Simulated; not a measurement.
# Ir4As12, r2SCAN: a self-consistent calculation at fixed positions

Program: an electronic-structure code (development build), plane waves with its own PAW datasets. The cell is a slab in vacuum. It was generated, and needn't be a real material.

## Input

Lengths are in Å, energies in eV and positions fractional. Keys for the starting density, mixing and convergence are left out.

```yaml
crystal:
  lattice:
    - [7.424063, 0.0, 0.0]
    - [-2.54078, 6.904147, 0.0]
    - [0.0, 0.0, 22.30175091]
  atoms:
    - { symbol: Ir, position: [0.507401, 0.436932, 0.38362536] }
    - { symbol: Ir, position: [0.985304, 0.008999, 0.39781068] }
    - { symbol: Ir, position: [0.200091, 0.67233, 0.5364788] }
    - { symbol: Ir, position: [0.636829, 0.199666, 0.54221494] }
    - { symbol: As, position: [0.963837, 0.664302, 0.61886401] }
    - { symbol: As, position: [0.703754, 0.024275, 0.42997225] }
    - { symbol: As, position: [0.394555, 0.77643, 0.43911706] }
    - { symbol: As, position: [0.793261, 0.387349, 0.61864881] }
    - { symbol: As, position: [0.973458, 0.14413, 0.57139759] }
    - { symbol: As, position: [0.301324, 0.427609, 0.57424063] }
    - { symbol: As, position: [0.422467, 0.252082, 0.49262519] }
    - { symbol: As, position: [0.132083, 0.999701, 0.49755516] }
    - { symbol: As, position: [0.116852, 0.333332, 0.38113599] }
    - { symbol: As, position: [0.9167, 0.471489, 0.46927556] }
    - { symbol: As, position: [0.810645, 0.631348, 0.39559437] }
    - { symbol: As, position: [0.448182, 0.975194, 0.59231896] }
kpoints:
  mp_grid: { grid: [3, 3, 1], shift: [0.5, 0.0, 0.0] }
magnetization:
  spin_polarized: false
scf:
  occupations: { method: methfessel_paxton, width: 0.0171 }
  lower_state_search: "off"
hamiltonian:
  pseudopotentials: { kind: paw }
  xc: r2scan
efield:
  axis: 3
  dipole_correction: true
  amplitude: 0.179
basis:
  ecutwfc: 500
```

## Result

- Free energy: -106158.9025 eV per cell, -6634.9314 eV per atom (its zero depends on the PAW datasets)
- Energy extrapolated to zero smearing: -106158.9022 eV per cell
- Valence electrons: 248
- k-points at the start of the run: 5
- Spin: not polarised

Electrons near each atom are the smooth valence density's integral over a sphere (radii in Å: Ir 1.40, As 1.40). The spheres may overlap, only waves up to 11 Å⁻¹ are summed, and the values aren't ionic charges.

| Atom | Electrons |
|---|---|
| Ir 1 | 15.81 |
| Ir 2 | 16.17 |
| Ir 3 | 16.05 |
| Ir 4 | 16.80 |
| As 5 | 14.42 |
| As 6 | 14.16 |
| As 7 | 13.84 |
| As 8 | 14.70 |
| As 9 | 13.96 |
| As 10 | 14.07 |
| As 11 | 14.75 |
| As 12 | 14.21 |
| As 13 | 14.05 |
| As 14 | 14.03 |
| As 15 | 14.35 |
| As 16 | 14.41 |

Long-wave Fourier components of the smooth valence density, as its integral over the cell times exp(-iG·r), in electrons:

| h k l | d, Å | Re | Im |
|---|---|---|---|
| 0 0 1 | 22.302 | -214 | -6.51 |
| 0 0 2 | 11.151 | 127 | 8.21 |
| 0 0 3 | 7.434 | -28.6 | -3.48 |
| 1 0 0 | 6.967 | 17.5 | -1.08 |
| 0 1 0 | 6.904 | -9.43 | -26.0 |
| 1 0 1 | 6.650 | -9.77 | 6.70 |
| 1 0 -1 | 6.650 | -15.0 | 3.16 |
| 0 1 1 | 6.595 | 5.03 | 22.8 |
| 0 1 -1 | 6.595 | 1.72 | 23.3 |
| 1 -1 0 | 6.061 | -17.0 | -12.4 |
| 1 0 2 | 5.909 | -7.70 | -15.8 |
| 1 0 -2 | 5.909 | 8.11 | -12.5 |
| 0 1 2 | 5.870 | 3.96 | -14.7 |
| 0 1 -2 | 5.870 | 16.8 | -16.9 |

This state isn't known to be the ground state.
